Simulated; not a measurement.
# Be, r2SCAN: a self-consistent calculation at fixed positions

Program: an electronic-structure code (development build), plane waves with its own PAW datasets. The cell is a known structure type with other elements put in, at an estimated volume. It was generated, and needn't be a real material.

## Input

Lengths are in Å, energies in eV and positions fractional. Keys for the starting density, mixing and convergence are left out.

```yaml
crystal:
  lattice:
    - [-1.33428, 1.33428, 1.100739]
    - [1.33428, -1.33428, 1.100739]
    - [1.33428, 1.33428, -1.100739]
  atoms:
    - { symbol: Be, position: [0.0, 0.0, 0.0] }
kpoints:
  mp_grid: { grid: [10, 10, 9], shift: [0.5, 0.5, 0.0] }
magnetization:
  spin_polarized: false
scf:
  occupations: { method: fermi_dirac }
  lower_state_search: "off"
hamiltonian:
  pseudopotentials: { kind: paw }
  xc: r2scan
basis:
  ecutwfc: 500
```

## Result

- Free energy: -93.1837 eV per cell, -93.1837 eV per atom (its zero depends on the PAW datasets)
- Energy extrapolated to zero smearing: -93.1810 eV per cell
- Valence electrons: 2
- k-points at the start of the run: 250
- Spin: not polarised

Electrons near each atom are the smooth valence density's integral over a sphere (radii in Å: Be 1.31). The spheres may overlap, only waves up to 11 Å⁻¹ are summed, and the values aren't ionic charges.

| Atom | Electrons |
|---|---|
| Be 1 | 2.42 |

Long-wave Fourier components of the smooth valence density, as its integral over the cell times exp(-iG·r), in electrons:

| h k l | d, Å | Re | Im |
|---|---|---|---|
| 1 0 -1 | 1.698 | -0.07 | 0.00 |
| 0 1 0 | 1.698 | -0.07 | 0.00 |
| 0 1 -1 | 1.698 | -0.07 | 0.00 |
| 1 0 0 | 1.698 | -0.07 | 0.00 |
| 1 -1 1 | 1.334 | -0.04 | 0.00 |
| 1 -1 -1 | 1.334 | -0.04 | 0.00 |
| 1 1 -1 | 1.101 | -0.03 | 0.00 |
| 2 -1 0 | 1.049 | -0.02 | 0.00 |
| 2 -1 -1 | 1.049 | -0.02 | 0.00 |
| 0 1 1 | 1.049 | -0.02 | 0.00 |
| 0 1 -2 | 1.049 | -0.02 | 0.00 |
| 1 0 1 | 1.049 | -0.02 | 0.00 |
| 1 0 -2 | 1.049 | -0.02 | 0.00 |
| 1 -2 0 | 1.049 | -0.02 | 0.00 |

This state isn't known to be the ground state.
